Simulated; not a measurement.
# Pt8Si4, a composed functional: a self-consistent calculation at fixed positions

Program: an electronic-structure code (development build), plane waves with its own PAW datasets. The cell is a slab in vacuum. It was generated, and needn't be a real material.

## Input

Lengths are in Å, energies in eV and positions fractional. Keys for the starting density, mixing and convergence are left out.

```yaml
crystal:
  lattice:
    - [3.963147, 0.0, 0.0]
    - [1.968483, 3.535291, 0.0]
    - [0.0, 0.0, 29.37755678]
  atoms:
    - { symbol: Pt, position: [0.049674, 0.007231, 0.3476896] }
    - { symbol: Pt, position: [0.750206, 0.632923, 0.45863839] }
    - { symbol: Pt, position: [0.442154, 0.23269, 0.57220349] }
    - { symbol: Pt, position: [0.144516, 0.849421, 0.68333963] }
    - { symbol: Pt, position: [0.708225, 0.70315, 0.28933652] }
    - { symbol: Pt, position: [0.414426, 0.313472, 0.40114372] }
    - { symbol: Pt, position: [0.090273, 0.934648, 0.51524627] }
    - { symbol: Pt, position: [0.783117, 0.558803, 0.6270796] }
    - { symbol: Si, position: [0.750055, 0.667698, 0.37258077] }
    - { symbol: Si, position: [0.427151, 0.278828, 0.48735288] }
    - { symbol: Si, position: [0.11926, 0.890198, 0.60024318] }
    - { symbol: Si, position: [0.808462, 0.513444, 0.71066348] }
kpoints:
  mp_grid: { grid: [5, 5, 1], shift: [0.0, 0.0, 0.0] }
magnetization:
  spin_polarized: false
scf:
  occupations: { method: fermi_dirac }
  lower_state_search: "off"
hamiltonian:
  pseudopotentials: { kind: paw }
  xc: { exchange: r2scan, correlation: pbe }
efield:
  axis: 3
  dipole_correction: true
basis:
  ecutwfc: 500
```

## Result

- Free energy: -102838.9611 eV per cell, -8569.9134 eV per atom (its zero depends on the PAW datasets)
- Energy extrapolated to zero smearing: -102838.8933 eV per cell
- Valence electrons: 160
- k-points at the start of the run: 13
- Spin: not polarised

Electrons near each atom are the smooth valence density's integral over a sphere (radii in Å: Pt 1.40, Si 1.40). The spheres may overlap, only waves up to 11 Å⁻¹ are summed, and the values aren't ionic charges.

| Atom | Electrons |
|---|---|
| Pt 1 | 17.14 |
| Pt 2 | 17.20 |
| Pt 3 | 17.24 |
| Pt 4 | 17.14 |
| Pt 5 | 16.77 |
| Pt 6 | 17.22 |
| Pt 7 | 17.23 |
| Pt 8 | 17.27 |
| Si 9 | 4.17 |
| Si 10 | 4.07 |
| Si 11 | 4.18 |
| Si 12 | 3.37 |

Long-wave Fourier components of the smooth valence density, as the integral over the cell of the density times exp(-iG·r), in electrons:

| h k l | d, Å | Re | Im |
|---|---|---|---|
| 0 0 1 | 29.378 | -111 | -5.27 |
| 0 0 2 | 14.689 | 16.8 | 1.45 |
| 0 0 3 | 9.793 | 32.4 | 5.06 |
| 0 0 4 | 7.344 | -16.2 | -3.28 |
| 0 0 5 | 5.875 | -12.3 | -3.53 |
| 0 0 6 | 4.896 | 11.5 | 3.50 |
| 0 0 7 | 4.197 | 4.01 | 2.99 |
| 0 0 8 | 3.672 | -4.74 | -3.09 |
| 0 1 0 | 3.535 | 2.84 | 17.1 |
| 0 1 1 | 3.510 | -2.10 | -5.31 |
| 0 1 -1 | 3.510 | -0.89 | -1.67 |
| 1 0 0 | 3.463 | 7.18 | 6.51 |
| 1 1 0 | 3.452 | 1.57 | -8.18 |
| 1 0 1 | 3.439 | 9.03 | 4.12 |

This state isn't known to be the ground state.
